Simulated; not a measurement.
# H4O8P2Cs2, PBE: a self-consistent calculation at fixed positions

Program: an electronic-structure code (development build), plane waves with its own PAW datasets. The cell is a crystal's, with a point defect. It was generated, and needn't be a real material.

## Input

Lengths are in Å, energies in eV and positions fractional. Keys for the starting density, mixing and convergence are left out.

```yaml
crystal:
  lattice:
    - [7.921517, -0.009063, 0.002222]
    - [-0.007305, 6.400489, -0.015859]
    - [-1.488641, -0.009871, 4.66373]
  atoms:
    - { symbol: H, position: [0.35337, 0.742724, 0.181626] }
    - { symbol: H, position: [0.644254, 0.244309, 0.826614] }
    - { symbol: O, position: [0.235922, 0.761962, 0.526617] }
    - { symbol: P, position: [0.764915, 0.259737, 0.48145] }
    - { symbol: H, position: [0.003187, 0.498703, 0.504301] }
    - { symbol: H, position: [5.0e-06, 0.998089, 0.494323] }
    - { symbol: O, position: [0.321183, 0.751764, 0.849232] }
    - { symbol: O, position: [0.673569, 0.261787, 0.150596] }
    - { symbol: O, position: [0.402028, 0.754293, 0.386088] }
    - { symbol: O, position: [0.607861, 0.251609, 0.614926] }
    - { symbol: Cs, position: [0.265598, 0.243845, 0.023595] }
    - { symbol: Cs, position: [0.736684, 0.747844, 0.975948] }
    - { symbol: O, position: [0.128018, 0.94601, 0.396957] }
    - { symbol: O, position: [0.877121, 0.444383, 0.593286] }
    - { symbol: O, position: [0.142578, 0.551373, 0.444478] }
    - { symbol: P, position: [0.865837, 0.042706, 0.563625] }
kpoints:
  mp_grid: { grid: [3, 3, 4], shift: [0.5, 0.0, 0.5] }
magnetization:
  spin_polarized: false
scf:
  occupations: { method: fermi_dirac }
  lower_state_search: "off"
hamiltonian:
  pseudopotentials: { kind: paw }
  xc: pbe
basis:
  ecutwfc: 420
```

## Result

- Free energy: -17438.0195 eV per cell, -1089.8762 eV per atom (its zero depends on the PAW datasets)
- Energy extrapolated to zero smearing: -17437.9184 eV per cell
- Valence electrons: 80
- k-points at the start of the run: 18
- Spin: not polarised

Electrons near each atom are the smooth valence density's integral over a sphere (radii in Å: H 0.66, O 0.95, P 1.39, Cs 1.40). The spheres may overlap, only waves up to 11 Å⁻¹ are summed, and the values aren't ionic charges.

| Atom | Electrons |
|---|---|
| H 1 | 1.10 |
| H 2 | 1.01 |
| O 3 | 5.62 |
| P 4 | 9.68 |
| H 5 | 0.71 |
| H 6 | 0.96 |
| O 7 | 5.52 |
| O 8 | 5.84 |
| O 9 | 5.71 |
| O 10 | 6.02 |
| Cs 11 | 6.70 |
| Cs 12 | 6.71 |
| O 13 | 5.61 |
| O 14 | 5.98 |
| O 15 | 5.60 |
| P 16 | 5.90 |

Long-wave Fourier components of the smooth valence density, as its integral over the cell times exp(-iG·r), in electrons:

| h k l | d, Å | Re | Im |
|---|---|---|---|
| 1 0 0 | 7.547 | 0.39 | -2.57 |
| 0 1 0 | 6.400 | -1.32 | 2.17 |
| 1 -1 0 | 4.890 | -19.7 | -2.55 |
| 1 1 0 | 4.872 | 17.8 | -1.38 |
| 0 0 1 | 4.664 | -16.5 | -0.25 |
| 1 0 -1 | 4.649 | -6.48 | 3.13 |
| 0 1 -1 | 3.778 | 1.69 | -0.17 |
| 2 0 0 | 3.773 | -19.1 | -2.60 |
| 1 1 -1 | 3.766 | -16.1 | 1.93 |
| 0 1 1 | 3.761 | 1.76 | -5.30 |
| 1 -1 -1 | 3.757 | 18.8 | 2.92 |
| 1 0 1 | 3.518 | -13.2 | 3.44 |
| 2 0 -1 | 3.499 | 0.10 | 2.66 |
| 2 -1 0 | 3.256 | 10.3 | 0.26 |

This state isn't known to be the ground state.
